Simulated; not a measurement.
# SrGe2Cd2, r2SCAN: a self-consistent calculation at fixed positions

Program: an electronic-structure code (development build), plane waves with its own PAW datasets. The cell is strained, with displaced atoms. It was generated, and needn't be a real material.

## Input

Lengths are in Å, energies in eV and positions fractional. Keys for the starting density, mixing and convergence are left out.

```yaml
crystal:
  lattice:
    - [-0.009093, 4.679255, -0.004486]
    - [4.698136, -0.009093, 0.003654]
    - [2.339862, 2.340802, -5.948608]
  atoms:
    - { symbol: Sr, position: [0.006925, 0.985969, 0.969937] }
    - { symbol: Ge, position: [0.381775, 0.36388, 0.205965] }
    - { symbol: Ge, position: [0.496801, 0.594812, 0.791458] }
    - { symbol: Cd, position: [0.711352, 0.298534, 0.502458] }
    - { symbol: Cd, position: [0.261591, 0.753186, 0.505628] }
kpoints:
  mp_grid: { grid: [4, 4, 3], shift: [0.0, 0.5, 0.5] }
magnetization:
  spin_polarized: false
scf:
  occupations: { method: fermi_dirac }
  lower_state_search: "off"
hamiltonian:
  pseudopotentials: { kind: paw }
  xc: r2scan
basis:
  ecutwfc: 500
```

## Result

- Free energy: -28698.3269 eV per cell, -5739.6654 eV per atom (its zero depends on the PAW datasets)
- Energy extrapolated to zero smearing: -28698.3012 eV per cell
- Valence electrons: 78
- k-points at the start of the run: 24
- Spin: not polarised

Electrons near each atom are the smooth valence density's integral over a sphere (radii in Å: Sr 1.40, Ge 1.40, Cd 1.40). The spheres may overlap, only waves up to 11 Å⁻¹ are summed, and the values aren't ionic charges.

| Atom | Electrons |
|---|---|
| Sr 1 | 7.99 |
| Ge 2 | 12.84 |
| Ge 3 | 13.02 |
| Cd 4 | 18.70 |
| Cd 5 | 18.79 |

Long-wave Fourier components of the smooth valence density, as its integral over the cell times exp(-iG·r), in electrons:

| h k l | d, Å | Re | Im |
|---|---|---|---|
| 0 0 1 | 5.948 | -21.4 | 2.42 |
| 0 1 0 | 4.372 | -15.3 | -0.90 |
| 0 1 1 | 4.367 | -8.75 | -1.69 |
| 1 0 1 | 4.357 | -0.75 | -3.93 |
| 1 0 0 | 4.352 | -18.7 | -8.77 |
| 1 -1 0 | 3.322 | -3.07 | -2.64 |
| 1 1 1 | 3.309 | -6.27 | 14.0 |
| 0 1 -1 | 3.033 | 17.3 | 0.03 |
| 1 0 2 | 3.028 | 10.9 | 6.09 |
| 0 1 2 | 3.028 | 6.80 | 3.63 |
| 1 0 -1 | 3.022 | 10.2 | 0.04 |
| 0 0 2 | 2.974 | 14.2 | 0.07 |
| 1 -1 1 | 2.903 | 27.1 | 5.32 |
| 1 -1 -1 | 2.897 | 39.2 | 8.11 |

This state isn't known to be the ground state.
